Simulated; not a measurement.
# Ag3Tb3Ge3, PBE: a self-consistent calculation at fixed positions

Program: an electronic-structure code (development build), plane waves with its own PAW datasets. The cell is strained, with displaced atoms. It was generated, and needn't be a real material.

## Input

Lengths are in Å, energies in eV and positions fractional. Keys for the starting density, mixing and convergence are left out.

```yaml
crystal:
  lattice:
    - [6.945427, 0.04327, 0.221142]
    - [-3.435241, 5.997374, -0.278813]
    - [0.127992, -0.112438, 3.91577]
  atoms:
    - { symbol: Ag, position: [0.992592, 0.004556, 0.982026] }
    - { symbol: Tb, position: [0.604326, 0.005087, 0.018341], spin: 6.0 }
    - { symbol: Tb, position: [0.409527, 0.411002, 0.983614], spin: -6.0 }
    - { symbol: Tb, position: [0.999246, 0.576111, 0.988867], spin: 6.0 }
    - { symbol: Ge, position: [0.231452, 0.999408, 0.510301] }
    - { symbol: Ge, position: [0.755241, 0.770102, 0.502721] }
    - { symbol: Ge, position: [0.985399, 0.243909, 0.486987] }
    - { symbol: Ag, position: [0.343637, 0.677437, 0.514522] }
    - { symbol: Ag, position: [0.674962, 0.338857, 0.521206] }
kpoints:
  mp_grid: { grid: [3, 3, 5], shift: [0.0, 0.0, 0.0] }
magnetization:
  spin_polarized: true
scf:
  occupations: { method: gaussian, width: 0.0215 }
hamiltonian:
  pseudopotentials: { kind: paw }
  xc: pbe
basis:
  ecutwfc: 420
```

## Result

- Free energy: -65488.6377 eV per cell, -7276.5153 eV per atom (its zero depends on the PAW datasets)
- Energy extrapolated to zero smearing: -65488.6367 eV per cell
- Valence electrons: 156
- k-points at the start of the run: 23
- Spin: collinear
- Total spin moment of the cell: about 6.0 μB

Electrons near each atom are the smooth valence density's integral over a sphere (radii in Å: Ag 1.40, Tb 1.40, Ge 1.40). The spheres may overlap, only waves up to 11 Å⁻¹ are summed, and the values aren't ionic charges. The spin moments are the program's own, from other spheres that don't overlap.

| Atom | Electrons | Spin moment, μB |
|---|---|---|
| Ag 1 | 18.64 | 0.00 |
| Tb 2 | 17.01 | 5.82 |
| Tb 3 | 16.96 | -5.78 |
| Tb 4 | 16.95 | 5.81 |
| Ge 5 | 13.11 | 0.00 |
| Ge 6 | 13.17 | -0.01 |
| Ge 7 | 13.22 | 0.00 |
| Ag 8 | 18.46 | 0.01 |
| Ag 9 | 18.50 | 0.01 |

Long-wave Fourier components of the smooth valence density, as its integral over the cell times exp(-iG·r), in electrons:

| h k l | d, Å | Re | Im |
|---|---|---|---|
| 1 0 0 | 6.046 | 3.77 | 4.28 |
| 0 1 0 | 6.011 | 3.06 | -1.36 |
| 1 -1 0 | 5.967 | 1.44 | 4.74 |
| 0 0 1 | 3.905 | -6.61 | 5.78 |
| 1 1 0 | 3.493 | 17.9 | 3.64 |
| 2 -1 0 | 3.467 | 10.7 | -6.95 |
| 1 -2 0 | 3.447 | 20.2 | 6.13 |
| 1 -1 1 | 3.402 | 10.8 | 3.45 |
| 0 1 -1 | 3.364 | 5.70 | 0.27 |
| 1 0 1 | 3.323 | 8.90 | 0.00 |
| 1 0 -1 | 3.239 | 5.83 | -0.36 |
| 0 1 1 | 3.192 | 4.92 | -4.83 |
| 1 -1 -1 | 3.148 | 4.34 | -0.49 |
| 2 0 0 | 3.023 | 10.0 | 2.21 |

This state isn't known to be the ground state. An open f shell has many self-consistent states, and a run often ends in a higher one.
